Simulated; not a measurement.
# RhCoO2, B3LYP: a self-consistent calculation at fixed positions

Program: an electronic-structure code (development build), plane waves with its own PAW datasets. The cell is a known structure type with other elements put in, then strained and with its atoms displaced. It was generated, and needn't be a real material.

## Input

Lengths are in Å, energies in eV and positions fractional. Keys for the starting density, mixing and convergence are left out.

```yaml
crystal:
  lattice:
    - [1.437122, 2.498697, -0.014411]
    - [-1.434106, 2.496956, -0.017571]
    - [0.005615, -1.7039, 6.15004]
  atoms:
    - { symbol: Rh, position: [0.011566, 0.975147, 0.993182], spin: 1.0 }
    - { symbol: Co, position: [0.531756, 0.482287, 0.509916], spin: 3.0 }
    - { symbol: O, position: [0.132879, 0.094744, 0.325142] }
    - { symbol: O, position: [0.905012, 0.903721, 0.67677] }
kpoints:
  mp_grid: { grid: [7, 7, 3], shift: [0, 0, 0] }
magnetization:
  spin_polarized: true
scf:
  occupations: { method: fermi_dirac, width: 0.1133 }
hamiltonian:
  pseudopotentials: { kind: paw }
  xc: b3lyp
basis:
  ecutwfc: 420
```

## Result

- Free energy: -12683.8370 eV per cell, -3170.9592 eV per atom (its zero depends on the PAW datasets)
- Energy extrapolated to zero smearing: -12683.8284 eV per cell
- Valence electrons: 46
- k-points at the start of the run: 74
- Spin: collinear
- Total spin moment of the cell: about -0.5 μB

Electrons near each atom are the smooth valence density's integral over a sphere (radii in Å: Rh 1.40, Co 1.39, O 0.95). The spheres may overlap, only waves up to 11 Å⁻¹ are summed, and the values aren't ionic charges. The spin moments are the program's own, from other spheres that don't overlap.

| Atom | Electrons | Spin moment, μB |
|---|---|---|
| Rh 1 | 16.22 | -0.40 |
| Co 2 | 17.24 | 0.03 |
| O 3 | 5.69 | -0.04 |
| O 4 | 5.78 | -0.03 |

Long-wave Fourier components of the smooth valence density, as its integral over the cell times exp(-iG·r), in electrons:

| h k l | d, Å | Re | Im |
|---|---|---|---|
| 0 0 1 | 6.139 | -5.54 | 1.61 |
| 0 0 2 | 3.070 | 18.0 | -0.55 |
| 1 1 -1 | 2.479 | 3.33 | 0.01 |
| 1 0 0 | 2.467 | 3.51 | 0.90 |
| 0 1 0 | 2.463 | 3.83 | 0.16 |
| 1 0 -1 | 2.407 | 21.2 | -2.70 |
| 0 1 -1 | 2.407 | 20.3 | 2.85 |
| 1 1 0 | 2.403 | 21.2 | -0.46 |
| 1 1 -2 | 2.207 | 11.7 | 1.00 |
| 1 0 1 | 2.187 | 11.3 | -2.10 |
| 0 1 1 | 2.181 | 11.8 | 2.02 |
| 0 1 -2 | 2.070 | -8.48 | -1.91 |
| 1 0 -2 | 2.067 | -8.96 | 0.27 |
| 1 1 1 | 2.055 | -8.82 | 3.09 |

This state isn't known to be the ground state. A hybrid can settle in a wrong state on a partly filled d or f shell, so these values are doubtful.
